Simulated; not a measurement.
# KF6RhRb2, PBE: a self-consistent calculation at fixed positions

Program: an electronic-structure code (development build), plane waves with its own PAW datasets. The cell is disordered. It was generated, and needn't be a real material.

## Input

Lengths are in Å, energies in eV and positions fractional. Keys for the starting density, mixing and convergence are left out.

```yaml
crystal:
  lattice:
    - [6.204018, 0.192516, 0.007609]
    - [0.511473, 4.883971, 0.44701]
    - [-0.346096, -0.089174, 6.331814]
  atoms:
    - { symbol: K, position: [0.315227, 0.802753, 0.800359] }
    - { symbol: F, position: [0.342158, 0.290293, 0.876255] }
    - { symbol: F, position: [0.88235, 0.694206, 0.033427] }
    - { symbol: F, position: [0.514724, 0.499367, 0.44849] }
    - { symbol: F, position: [0.715574, 0.840643, 0.713327] }
    - { symbol: F, position: [0.57473, 0.349194, 0.764292] }
    - { symbol: F, position: [0.389889, 0.260638, 0.583683] }
    - { symbol: Rh, position: [0.108191, 0.860746, 0.258185] }
    - { symbol: Rb, position: [0.94744, 0.391048, 0.569645] }
    - { symbol: Rb, position: [0.592025, 0.995922, 0.269963] }
kpoints:
  mp_grid: { grid: [3, 4, 3], shift: [0.0, 0.5, 0.0] }
magnetization:
  spin_polarized: false
scf:
  occupations: { method: fermi_dirac }
  lower_state_search: "off"
hamiltonian:
  pseudopotentials: { kind: paw }
  xc: pbe
basis:
  ecutwfc: 420
```

## Result

- Free energy: -19315.0192 eV per cell, -1931.5019 eV per atom (its zero depends on the PAW datasets)
- Energy extrapolated to zero smearing: -19314.7536 eV per cell
- Valence electrons: 86
- k-points at the start of the run: 18
- Spin: not polarised

Electrons near each atom are the smooth valence density's integral over a sphere (radii in Å: K 1.40, F 0.96, Rh 1.40, Rb 1.40). The spheres may overlap, only waves up to 11 Å⁻¹ are summed, and the values aren't ionic charges.

| Atom | Electrons |
|---|---|
| K 1 | 7.89 |
| F 2 | 6.61 |
| F 3 | 6.57 |
| F 4 | 6.60 |
| F 5 | 6.60 |
| F 6 | 6.58 |
| F 7 | 6.63 |
| Rh 8 | 15.78 |
| Rb 9 | 7.48 |
| Rb 10 | 7.49 |

Long-wave Fourier components of the smooth valence density, as its integral over the cell times exp(-iG·r), in electrons:

| h k l | d, Å | Re | Im |
|---|---|---|---|
| 0 0 1 | 6.313 | -7.52 | 5.76 |
| 1 0 0 | 6.138 | -8.36 | -5.04 |
| 0 1 0 | 4.871 | 1.76 | 7.25 |
| 1 0 -1 | 4.549 | 8.64 | 14.7 |
| 1 0 1 | 4.266 | 3.66 | -17.6 |
| 1 1 0 | 4.103 | 1.92 | 13.2 |
| 0 1 1 | 4.013 | 19.4 | -3.27 |
| 0 1 -1 | 3.717 | -8.57 | 21.3 |
| 1 -1 0 | 3.581 | 8.36 | -20.7 |
| 1 1 1 | 3.478 | -4.30 | -6.08 |
| 1 1 -1 | 3.404 | -5.78 | 14.1 |
| 1 -1 -1 | 3.251 | 5.41 | -9.81 |
| 0 0 2 | 3.156 | -14.8 | 2.34 |
| 2 0 0 | 3.069 | 6.62 | -0.16 |

This state isn't known to be the ground state.
